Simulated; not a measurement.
# Ni5Yb, PBE: a self-consistent calculation at fixed positions

Program: an electronic-structure code (development build), plane waves with its own PAW datasets. The cell is strained, with displaced atoms. It was generated, and needn't be a real material.

## Input

Lengths are in Å, energies in eV and positions fractional. Keys for the starting density, mixing and convergence are left out.

```yaml
crystal:
  lattice:
    - [4.810274, -0.082344, -0.073758]
    - [-2.476449, 4.23095, 0.077824]
    - [-0.060767, 0.038952, 3.996167]
  atoms:
    - { symbol: Ni, position: [0.493395, 0.986866, 0.489865] }
    - { symbol: Ni, position: [0.513794, 0.495471, 0.517523] }
    - { symbol: Ni, position: [0.983749, 0.478391, 0.501492] }
    - { symbol: Ni, position: [0.366271, 0.683617, 0.028358] }
    - { symbol: Ni, position: [0.673827, 0.349, 0.005324] }
    - { symbol: Yb, position: [0.020108, 0.027927, 0.961301] }
kpoints:
  mp_grid: { grid: [5, 4, 5], shift: [0.5, 0.0, 0.5] }
magnetization:
  spin_polarized: false
scf:
  occupations: { method: fermi_dirac }
  lower_state_search: "off"
hamiltonian:
  pseudopotentials: { kind: paw }
  xc: pbe
basis:
  ecutwfc: 420
```

## Result

- Free energy: -42994.6379 eV per cell, -7165.7730 eV per atom (its zero depends on the PAW datasets)
- Energy extrapolated to zero smearing: -42994.4197 eV per cell
- Valence electrons: 114
- k-points at the start of the run: 51
- Spin: not polarised

Electrons near each atom are the smooth valence density's integral over a sphere (radii in Å: Ni 1.38, Yb 1.40). The spheres may overlap, only waves up to 11 Å⁻¹ are summed, and the values aren't ionic charges.

| Atom | Electrons |
|---|---|
| Ni 1 | 17.91 |
| Ni 2 | 17.94 |
| Ni 3 | 17.92 |
| Ni 4 | 17.86 |
| Ni 5 | 17.92 |
| Yb 6 | 22.12 |

Long-wave Fourier components of the smooth valence density, as its integral over the cell times exp(-iG·r), in electrons:

| h k l | d, Å | Re | Im |
|---|---|---|---|
| 1 -1 0 | 4.231 | -9.61 | 0.65 |
| 0 1 0 | 4.187 | -11.6 | -3.07 |
| 1 0 0 | 4.109 | -13.7 | 2.04 |
| 0 0 1 | 3.994 | 3.07 | 2.21 |
| 1 -1 -1 | 2.958 | 16.0 | -5.92 |
| 0 1 1 | 2.918 | 18.2 | 2.13 |
| 1 0 -1 | 2.888 | 14.8 | -7.00 |
| 0 1 -1 | 2.864 | 12.7 | -3.02 |
| 1 -1 1 | 2.854 | 19.2 | 8.55 |
| 1 0 1 | 2.841 | 12.6 | 3.24 |
| 1 -2 0 | 2.450 | 25.9 | 6.28 |
| 2 -1 0 | 2.403 | 25.6 | -3.03 |
| 1 1 0 | 2.379 | 24.8 | -14.5 |
| 1 -2 -1 | 2.119 | 45.0 | 3.12 |

This state isn't known to be the ground state.
